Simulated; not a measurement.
# Sr2CuO6H, a composed functional +U: a self-consistent calculation at fixed positions

Program: an electronic-structure code (development build), plane waves with its own PAW datasets. The cell is a slab in vacuum. It was generated, and needn't be a real material.

## Input

Lengths are in Å, energies in eV and positions fractional. Keys for the starting density, mixing and convergence are left out.

```yaml
crystal:
  lattice:
    - [5.535269, 0.0, 0.0]
    - [0.206468, 5.456359, 0.0]
    - [0.0, 0.0, 19.3121162]
  atoms:
    - { symbol: Sr, position: [0.056876, 0.607157, 0.5544136] }
    - { symbol: Sr, position: [0.634334, 0.0758, 0.5598618] }
    - { symbol: Cu, position: [0.09717, 0.127039, 0.4509236] }
    - { symbol: O, position: [0.629173, 0.578854, 0.53998017] }
    - { symbol: O, position: [0.102048, 0.09071, 0.55753713] }
    - { symbol: H, position: [0.600865, 0.636737, 0.44904683] }
    - { symbol: O, position: [0.320237, 0.364055, 0.45825327] }
    - { symbol: O, position: [0.437542, 0.911166, 0.44068927] }
    - { symbol: O, position: [0.904675, 0.786862, 0.44466872] }
    - { symbol: O, position: [0.847431, 0.323441, 0.4401382] }
kpoints:
  mp_grid: { grid: [3, 4, 1], shift: [0.5, 0.5, 0.0] }
magnetization:
  spin_polarized: false
scf:
  occupations: { method: cold, width: 0.0333 }
  lower_state_search: "off"
hamiltonian:
  pseudopotentials: { kind: paw }
  xc: { exchange: r2scan, correlation: pbe }
  hubbard:
    projectors: all-electron-ortho-atomic
    sites: [{ species: Cu, l: d, u_eff: 3.1 }]
efield:
  axis: 3
  dipole_correction: true
  amplitude: 0.255
basis:
  ecutwfc: 500
```

## Result

- Free energy: -17152.7175 eV per cell, -1715.2717 eV per atom (its zero depends on the PAW datasets)
- Energy extrapolated to zero smearing: -17152.7160 eV per cell
- Valence electrons: 76
- k-points at the start of the run: 6
- Spin: not polarised

Electrons near each atom are the smooth valence density's integral over a sphere (radii in Å: Sr 1.40, Cu 1.40, O 0.95, H 0.66). The spheres may overlap, only waves up to 11 Å⁻¹ are summed, and the values aren't ionic charges.

| Atom | Electrons |
|---|---|
| Sr 1 | 8.05 |
| Sr 2 | 7.96 |
| Cu 3 | 19.28 |
| O 4 | 5.49 |
| O 5 | 5.55 |
| H 6 | 0.32 |
| O 7 | 5.41 |
| O 8 | 5.31 |
| O 9 | 5.34 |
| O 10 | 5.44 |

Eigenvalues of the Hubbard occupation matrices (for one spin):

- Cu 3 3d: 0.73 0.89 0.97 0.99 0.99

Long-wave Fourier components of the smooth valence density, as its integral over the cell times exp(-iG·r), in electrons:

| h k l | d, Å | Re | Im |
|---|---|---|---|
| 0 0 1 | 19.312 | -71.0 | -3.84 |
| 0 0 2 | 9.656 | 57.2 | 7.46 |
| 0 0 3 | 6.437 | -37.5 | -10.6 |
| 1 0 0 | 5.531 | 16.4 | -5.21 |
| 0 1 0 | 5.456 | 11.8 | -11.6 |
| 1 0 1 | 5.317 | -18.4 | 2.00 |
| 1 0 -1 | 5.317 | -12.3 | 8.20 |
| 0 1 1 | 5.251 | -14.2 | 8.12 |
| 0 1 -1 | 5.251 | -7.51 | 13.8 |
| 0 0 4 | 4.828 | 15.8 | 12.7 |
| 1 0 2 | 4.800 | 18.3 | 1.15 |
| 1 0 -2 | 4.800 | 6.56 | -10.6 |
| 0 1 2 | 4.750 | 14.5 | -3.69 |
| 0 1 -2 | 4.750 | 1.71 | -14.5 |

This state isn't known to be the ground state.
